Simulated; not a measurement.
# CY4, PBE: a self-consistent calculation at fixed positions

Program: an electronic-structure code (development build), plane waves with its own PAW datasets. The cell is a crystal's, with a point defect. It was generated, and needn't be a real material.

## Input

Lengths are in Å, energies in eV and positions fractional. Keys for the starting density, mixing and convergence are left out.

```yaml
crystal:
  lattice:
    - [5.450841, 3.143674, 0.020566]
    - [-1.83269, 3.170941, -0.014716]
    - [1.846089, 1.036646, 6.124636]
  atoms:
    - { symbol: C, position: [0.008695, 0.004325, 0.006966] }
    - { symbol: "Y", position: [0.238902, 0.489988, 0.776219] }
    - { symbol: "Y", position: [0.747177, 0.002679, 0.772367] }
    - { symbol: "Y", position: [0.25733, 0.990005, 0.226081] }
    - { symbol: "Y", position: [0.762565, 0.490148, 0.226722] }
kpoints:
  mp_grid: { grid: [3, 5, 3], shift: [0.0, 0.0, 0.5] }
magnetization:
  spin_polarized: false
scf:
  occupations: { method: fermi_dirac }
  lower_state_search: "off"
hamiltonian:
  pseudopotentials: { kind: paw }
  xc: pbe
basis:
  ecutwfc: 420
```

## Result

- Free energy: -15646.1795 eV per cell, -3129.2359 eV per atom (its zero depends on the PAW datasets)
- Energy extrapolated to zero smearing: -15646.0548 eV per cell
- Valence electrons: 48
- k-points at the start of the run: 23
- Spin: not polarised

Electrons near each atom are the smooth valence density's integral over a sphere (radii in Å: C 1.06, Y 1.40). The spheres may overlap, only waves up to 11 Å⁻¹ are summed, and the values aren't ionic charges.

| Atom | Electrons |
|---|---|
| C 1 | 3.64 |
| Y 2 | 8.88 |
| Y 3 | 8.83 |
| Y 4 | 8.86 |
| Y 5 | 8.87 |

Long-wave Fourier components of the smooth valence density, as its integral over the cell times exp(-iG·r), in electrons:

| h k l | d, Å | Re | Im |
|---|---|---|---|
| 0 0 1 | 6.117 | 9.02 | -0.17 |
| 1 0 0 | 5.940 | 4.35 | -0.20 |
| 1 0 1 | 5.205 | 3.57 | -0.43 |
| 1 0 -1 | 3.696 | 3.10 | -0.33 |
| 0 1 0 | 3.662 | 2.90 | -0.59 |
| 1 0 2 | 3.179 | 2.30 | -0.42 |
| 0 1 -1 | 3.153 | 2.02 | -0.05 |
| 0 1 1 | 3.131 | 2.85 | -0.25 |
| 1 1 0 | 3.120 | 1.77 | -0.28 |
| 1 -1 0 | 3.115 | 0.92 | 0.01 |
| 2 0 1 | 3.104 | 1.51 | -0.37 |
| 0 0 2 | 3.059 | -17.7 | -0.15 |
| 1 -1 1 | 3.003 | -18.2 | 0.95 |
| 1 1 1 | 2.988 | -18.0 | -0.96 |

This state isn't known to be the ground state.
